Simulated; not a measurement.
# As2Ho, PBE: a self-consistent calculation at fixed positions

Program: an electronic-structure code (development build), plane waves with its own PAW datasets. The cell is a known structure type with other elements put in, at an estimated volume. It was generated, and needn't be a real material.

## Input

Lengths are in Å, energies in eV and positions fractional. Keys for the starting density, mixing and convergence are left out.

```yaml
crystal:
  lattice:
    - [1.566679, 2.713452, 0.0]
    - [1.566679, -2.713452, 0.0]
    - [0.0, 0.0, -7.348346]
  atoms:
    - { symbol: As, position: [0.5, 0.0, 0.66] }
    - { symbol: As, position: [0.0, 0.5, 0.34] }
    - { symbol: Ho, position: [0.0, 0.0, 0.0] }
kpoints:
  mp_grid: { grid: [7, 7, 3], shift: [0.0, 0.0, 0.0] }
magnetization:
  spin_polarized: false
scf:
  occupations: { method: gaussian, width: 0.051 }
  lower_state_search: "off"
hamiltonian:
  pseudopotentials: { kind: paw }
  xc: pbe
basis:
  ecutwfc: 420
```

## Result

- Free energy: -21029.0364 eV per cell, -7009.6788 eV per atom (its zero depends on the PAW datasets)
- Energy extrapolated to zero smearing: -21029.0151 eV per cell
- Valence electrons: 51
- k-points at the start of the run: 32
- Spin: not polarised

Electrons near each atom are the smooth valence density's integral over a sphere (radii in Å: As 1.40, Ho 1.40). The spheres may overlap, only waves up to 11 Å⁻¹ are summed, and the values aren't ionic charges.

| Atom | Electrons |
|---|---|
| As 1 | 13.84 |
| As 2 | 13.84 |
| Ho 3 | 19.20 |

Long-wave Fourier components of the smooth valence density, as its integral over the cell times exp(-iG·r), in electrons:

| h k l | d, Å | Re | Im |
|---|---|---|---|
| 0 0 1 | 7.348 | 4.36 | 0.00 |
| 0 0 2 | 3.674 | 5.75 | 0.00 |
| 0 1 0 | 2.713 | 12.6 | 0.00 |
| 1 0 0 | 2.713 | 12.6 | 0.00 |
| 1 -1 0 | 2.713 | -6.04 | 0.00 |
| 0 1 1 | 2.546 | 12.0 | 15.0 |
| 0 1 -1 | 2.546 | 12.0 | -15.0 |
| 1 0 1 | 2.546 | 12.0 | -15.0 |
| 1 0 -1 | 2.546 | 12.0 | 15.0 |
| 1 -1 1 | 2.546 | 21.4 | 0.00 |
| 1 -1 -1 | 2.546 | 21.4 | 0.00 |
| 0 0 3 | 2.449 | 28.6 | 0.00 |
| 0 1 2 | 2.183 | 10.4 | -14.0 |
| 0 1 -2 | 2.183 | 10.4 | 14.0 |

This state isn't known to be the ground state.
